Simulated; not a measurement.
# TaCuH2, a composed functional: a self-consistent calculation at fixed positions

Program: an electronic-structure code (development build), plane waves with its own PAW datasets. The cell is a known structure type with other elements put in, at an estimated volume. It was generated, and needn't be a real material.

## Input

Lengths are in Å, energies in eV and positions fractional. Keys for the starting density, mixing and convergence are left out.

```yaml
crystal:
  lattice:
    - [3.040017, 0.0, 0.0]
    - [-1.520008, 2.632736, 0.0]
    - [0.0, -1.755154, 5.634762]
  atoms:
    - { symbol: Ta, position: [0.5, 0.0, 0.5] }
    - { symbol: Cu, position: [0.0, 0.0, 0.0] }
    - { symbol: H, position: [0.119, 0.238, 0.357] }
    - { symbol: H, position: [0.881, 0.762, 0.643] }
kpoints:
  mp_grid: { grid: [5, 5, 2], shift: [0, 0, 0] }
magnetization:
  spin_polarized: false
scf:
  occupations: { method: cold, width: 0.0158 }
hamiltonian:
  pseudopotentials: { kind: paw }
  xc:
    exchange: pbe
    correlation: pbe
    exx: { coeff: 0.474, omega: 0.318 }
basis:
  ecutwfc: 420
```

## Result

The hybrid ran on the mesh above. Its free energy and density were then corrected to a 7×7×3 mesh, by adding the change that a PBE run showed between the two meshes.

- Free energy: -16588.0469 eV per cell, -4147.0117 eV per atom (its zero depends on the PAW datasets)
- Valence electrons: 34
- k-points at the start of the run: 18
- Spin: not polarised

Electrons near each atom are the smooth valence density's integral over a sphere (radii in Å: Ta 1.40, Cu 1.40, H 0.66). The spheres may overlap, only waves up to 11 Å⁻¹ are summed, and the values aren't ionic charges.

| Atom | Electrons |
|---|---|
| Ta 1 | 11.20 |
| Cu 2 | 18.20 |
| H 3 | 0.75 |
| H 4 | 0.75 |

Long-wave Fourier components of the smooth valence density, as its integral over the cell times exp(-iG·r), in electrons:

| h k l | d, Å | Re | Im |
|---|---|---|---|
| 0 0 1 | 5.635 | 5.98 | 0.00 |
| 0 0 2 | 2.817 | 20.0 | 0.00 |
| 1 -1 0 | 2.601 | 9.22 | 0.00 |
| 0 1 -1 | 2.601 | 9.23 | 0.00 |
| 1 0 0 | 2.601 | 9.22 | 0.00 |
| 1 -1 1 | 2.514 | 18.5 | 0.00 |
| 0 1 0 | 2.514 | 18.5 | 0.00 |
| 1 0 -1 | 2.514 | 18.5 | 0.00 |
| 1 -1 -1 | 2.235 | 15.7 | 0.00 |
| 0 1 -2 | 2.235 | 15.7 | 0.00 |
| 1 0 1 | 2.235 | 15.7 | 0.00 |
| 0 1 1 | 2.077 | 7.46 | 0.00 |
| 1 0 -2 | 2.077 | 7.47 | 0.00 |
| 1 -1 2 | 2.077 | 7.47 | 0.00 |

This state isn't known to be the ground state.
